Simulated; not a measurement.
# Li4Co4F16, a composed functional: a self-consistent calculation at fixed positions

Program: an electronic-structure code (development build), plane waves with its own PAW datasets. The cell is disordered. It was generated, and needn't be a real material.

## Input

Lengths are in Å, energies in eV and positions fractional. Keys for the starting density, mixing and convergence are left out.

```yaml
crystal:
  lattice:
    - [6.52575, -0.411062, 1.677721]
    - [0.777644, 6.695121, -0.791818]
    - [-0.437075, -0.427843, 6.311867]
  atoms:
    - { symbol: Li, position: [0.118745, 0.005265, 0.774217] }
    - { symbol: Li, position: [0.115475, 0.034316, 0.24038] }
    - { symbol: Li, position: [0.495163, 0.792327, 0.58342] }
    - { symbol: Li, position: [0.775057, 0.179228, 0.093681] }
    - { symbol: Co, position: [0.339779, 0.29288, 0.505404], spin: 3.0 }
    - { symbol: Co, position: [0.609727, 0.369856, 0.800637], spin: 3.0 }
    - { symbol: Co, position: [0.070042, 0.597885, 0.791147], spin: 3.0 }
    - { symbol: Co, position: [0.959419, 0.436767, 0.391219], spin: 3.0 }
    - { symbol: F, position: [0.888908, 0.702272, 0.240911] }
    - { symbol: F, position: [0.255074, 0.604825, 0.423681] }
    - { symbol: F, position: [0.972062, 0.274103, 0.676483] }
    - { symbol: F, position: [0.761249, 0.647078, 0.691367] }
    - { symbol: F, position: [0.046002, 0.791598, 0.460721] }
    - { symbol: F, position: [0.318166, 0.2282, 0.953689] }
    - { symbol: F, position: [0.845795, 0.836671, 0.037882] }
    - { symbol: F, position: [0.259713, 0.459057, 0.149962] }
    - { symbol: F, position: [0.167295, 0.69536, 0.121359] }
    - { symbol: F, position: [0.623108, 0.842079, 0.913836] }
    - { symbol: F, position: [0.442924, 0.651988, 0.085556] }
    - { symbol: F, position: [0.505613, 0.414473, 0.200788] }
    - { symbol: F, position: [0.062162, 0.358238, 0.00794] }
    - { symbol: F, position: [0.457588, 0.058579, 0.115572] }
    - { symbol: F, position: [0.657296, 0.929609, 0.289832] }
    - { symbol: F, position: [0.825858, 0.968675, 0.502738] }
kpoints:
  mp_grid: { grid: [3, 3, 3], shift: [0.0, 0.5, 0.0] }
magnetization:
  spin_polarized: true
scf:
  occupations: { method: fermi_dirac }
hamiltonian:
  pseudopotentials: { kind: paw }
  xc: { exchange: r2scan, correlation: pbesol }
basis:
  ecutwfc: 500
```

## Result

- Free energy: -34307.6239 eV per cell, -1429.4843 eV per atom (its zero depends on the PAW datasets)
- Energy extrapolated to zero smearing: -34307.5264 eV per cell
- Valence electrons: 192
- k-points at the start of the run: 14
- Spin: collinear
- Total spin moment of the cell: about 3.0 μB

Electrons near each atom are the smooth valence density's integral over a sphere (radii in Å: Li 1.40, Co 1.39, F 0.96). The spheres may overlap, only waves up to 11 Å⁻¹ are summed, and the values aren't ionic charges. The spin moments are the program's own, from other spheres that don't overlap.

| Atom | Electrons | Spin moment, μB |
|---|---|---|
| Li 1 | 2.36 | 0.01 |
| Li 2 | 2.39 | 0.00 |
| Li 3 | 2.30 | 0.00 |
| Li 4 | 2.45 | 0.00 |
| Co 5 | 15.74 | 2.23 |
| Co 6 | 15.58 | 2.45 |
| Co 7 | 15.70 | 2.45 |
| Co 8 | 15.84 | 2.15 |
| F 9 | 6.61 | -0.54 |
| F 10 | 6.70 | -0.18 |
| F 11 | 6.68 | 0.02 |
| F 12 | 6.68 | -0.06 |
| F 13 | 6.61 | -0.54 |
| F 14 | 6.68 | -0.23 |
| F 15 | 6.64 | -0.40 |
| F 16 | 6.57 | -0.95 |
| F 17 | 6.62 | -0.53 |
| F 18 | 6.53 | -0.71 |
| F 19 | 6.58 | -0.55 |
| F 20 | 6.67 | -0.24 |
| F 21 | 6.72 | -0.14 |
| F 22 | 6.60 | -0.40 |
| F 23 | 6.56 | -0.55 |
| F 24 | 6.59 | -0.48 |

Long-wave Fourier components of the smooth valence density, as its integral over the cell times exp(-iG·r), in electrons:

| h k l | d, Å | Re | Im |
|---|---|---|---|
| 0 1 0 | 6.651 | -41.6 | -0.47 |
| 1 0 0 | 6.623 | 14.0 | -6.48 |
| 0 0 1 | 6.109 | 2.57 | -6.01 |
| 0 1 -1 | 5.022 | -6.86 | 16.1 |
| 1 0 1 | 4.995 | -28.6 | 2.32 |
| 1 1 0 | 4.838 | -30.0 | 39.6 |
| 1 -1 0 | 4.560 | 0.37 | 0.08 |
| 1 -1 1 | 4.240 | 14.6 | 2.66 |
| 1 0 -1 | 4.113 | -7.43 | -1.87 |
| 0 1 1 | 4.111 | 13.3 | -0.29 |
| 1 1 -1 | 3.799 | -8.28 | -7.52 |
| 1 1 1 | 3.786 | 12.8 | 3.55 |
| 0 2 0 | 3.325 | -10.3 | 21.5 |
| 2 0 0 | 3.311 | 16.5 | -0.68 |

This state isn't known to be the ground state.
